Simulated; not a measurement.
# LiCoO2, PBE0: a self-consistent calculation at fixed positions

Program: an electronic-structure code (development build), plane waves with its own PAW datasets. The cell is a known structure type with other elements put in, at an estimated volume. It was generated, and needn't be a real material.

## Input

Lengths are in Å, energies in eV and positions fractional. Keys for the starting density, mixing and convergence are left out.

```yaml
crystal:
  lattice:
    - [1.369969, 2.372855, 0.0]
    - [-1.369969, 2.372855, 0.0]
    - [0.0, -1.5819, 4.636525]
  atoms:
    - { symbol: Li, position: [0.0, 0.0, 0.0] }
    - { symbol: Co, position: [0.5, 0.5, 0.5], spin: 3.0 }
    - { symbol: O, position: [0.2375, 0.2375, 0.7125] }
    - { symbol: O, position: [0.7625, 0.7625, 0.2875] }
kpoints:
  mp_grid: { grid: [5, 5, 2], shift: [0, 0, 0] }
magnetization:
  spin_polarized: true
scf:
  occupations: { method: fermi_dirac, width: 0.0404 }
hamiltonian:
  pseudopotentials: { kind: paw }
  xc: pbe0
basis:
  ecutwfc: 420
```

## Result

The hybrid ran on the mesh above. Its free energy and density were then corrected to a 8×8×4 mesh, by adding the change that a PBE run showed between the two meshes.

- Free energy: -6465.4288 eV per cell, -1616.3572 eV per atom (its zero depends on the PAW datasets)
- Valence electrons: 32
- k-points at the start of the run: 18
- Spin: collinear, with every site's spin moment under 0.01 μB

Electrons near each atom are the smooth valence density's integral over a sphere (radii in Å: Li 1.40, Co 1.39, O 0.95). The spheres may overlap, only waves up to 11 Å⁻¹ are summed, and the values aren't ionic charges.

| Atom | Electrons |
|---|---|
| Li 1 | 3.60 |
| Co 2 | 18.57 |
| O 3 | 5.86 |
| O 4 | 5.86 |

Long-wave Fourier components of the smooth valence density, as its integral over the cell times exp(-iG·r), in electrons:

| h k l | d, Å | Re | Im |
|---|---|---|---|
| 0 0 1 | 4.636 | -14.8 | 0.00 |
| 0 1 0 | 2.339 | -8.59 | 0.00 |
| 1 0 0 | 2.339 | -8.59 | 0.00 |
| 1 1 -1 | 2.339 | -8.59 | 0.00 |
| 0 0 2 | 2.318 | 5.84 | 0.00 |
| 0 1 -1 | 2.246 | 5.11 | 0.00 |
| 1 0 -1 | 2.246 | 5.11 | 0.00 |
| 1 1 0 | 2.246 | 5.11 | 0.00 |
| 1 1 -2 | 1.960 | 16.5 | 0.00 |
| 0 1 1 | 1.960 | 16.5 | 0.00 |
| 1 0 1 | 1.960 | 16.5 | 0.00 |
| 0 1 -2 | 1.805 | -5.35 | 0.00 |
| 1 0 -2 | 1.805 | -5.35 | 0.00 |
| 1 1 1 | 1.805 | -5.35 | 0.00 |

This state isn't known to be the ground state. A hybrid can settle in a wrong state on a partly filled d or f shell, so these values are doubtful.
